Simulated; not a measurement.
# TiNaS2, PBE0: a self-consistent calculation at fixed positions

Program: an electronic-structure code (development build), plane waves with its own PAW datasets. The cell is strained, with displaced atoms. It was generated, and needn't be a real material.

## Input

Lengths are in Å, energies in eV and positions fractional. Keys for the starting density, mixing and convergence are left out.

```yaml
crystal:
  lattice:
    - [1.719388, 3.029937, 0.018572]
    - [-1.722279, 3.031606, 0.03461]
    - [-1.753031, 1.071808, 6.823491]
  atoms:
    - { symbol: Ti, position: [0.963855, 0.038114, 0.983925], spin: 1.0 }
    - { symbol: Na, position: [0.4965, 0.02355, 0.521997], spin: 0.0 }
    - { symbol: S, position: [0.319391, 0.409917, 0.82261], spin: 0.0 }
    - { symbol: S, position: [0.797036, 0.548513, 0.174415], spin: 0.0 }
kpoints:
  mp_grid: { grid: [6, 6, 3], shift: [0, 0, 0] }
magnetization:
  spin_polarized: true
scf:
  occupations: { method: fermi_dirac, width: 0.0563 }
hamiltonian:
  pseudopotentials: { kind: paw }
  xc: pbe0
basis:
  ecutwfc: 420
```

## Result

- Free energy: -5795.8779 eV per cell, -1448.9695 eV per atom (its zero depends on the PAW datasets)
- Energy extrapolated to zero smearing: -5795.8779 eV per cell
- Valence electrons: 33
- k-points at the start of the run: 56
- Spin: collinear
- Total spin moment of the cell: about 1.0 μB

Electrons near each atom are the smooth valence density's integral over a sphere (radii in Å: Ti 1.40, Na 1.40, S 1.32). The spheres may overlap, only waves up to 11 Å⁻¹ are summed, and the values aren't ionic charges. The spin moments are the program's own, from other spheres that don't overlap.

| Atom | Electrons | Spin moment, μB |
|---|---|---|
| Ti 1 | 11.64 | 0.65 |
| Na 2 | 8.25 | 0.01 |
| S 3 | 5.78 | -0.01 |
| S 4 | 5.60 | -0.01 |

Long-wave Fourier components of the smooth valence density, as its integral over the cell times exp(-iG·r), in electrons:

| h k l | d, Å | Re | Im |
|---|---|---|---|
| 0 0 1 | 6.806 | 7.11 | 2.21 |
| 0 0 2 | 3.403 | 10.5 | -0.38 |
| 1 1 0 | 2.990 | -1.18 | 1.22 |
| 0 1 1 | 2.969 | 0.68 | 0.84 |
| 1 0 0 | 2.960 | 0.09 | 1.66 |
| 1 1 1 | 2.919 | 8.46 | 0.11 |
| 1 0 -1 | 2.870 | 9.19 | 3.71 |
| 0 1 0 | 2.860 | 8.84 | -3.27 |
| 0 1 2 | 2.602 | 15.7 | -2.29 |
| 1 1 -1 | 2.586 | 15.2 | -1.28 |
| 1 0 1 | 2.582 | 15.5 | 0.17 |
| 1 1 2 | 2.454 | -1.44 | 3.95 |
| 1 0 -2 | 2.413 | -2.07 | -0.58 |
| 0 1 -1 | 2.395 | -2.95 | -2.26 |

This state isn't known to be the ground state. A hybrid can settle in a wrong state on a partly filled d or f shell, so these values are doubtful.
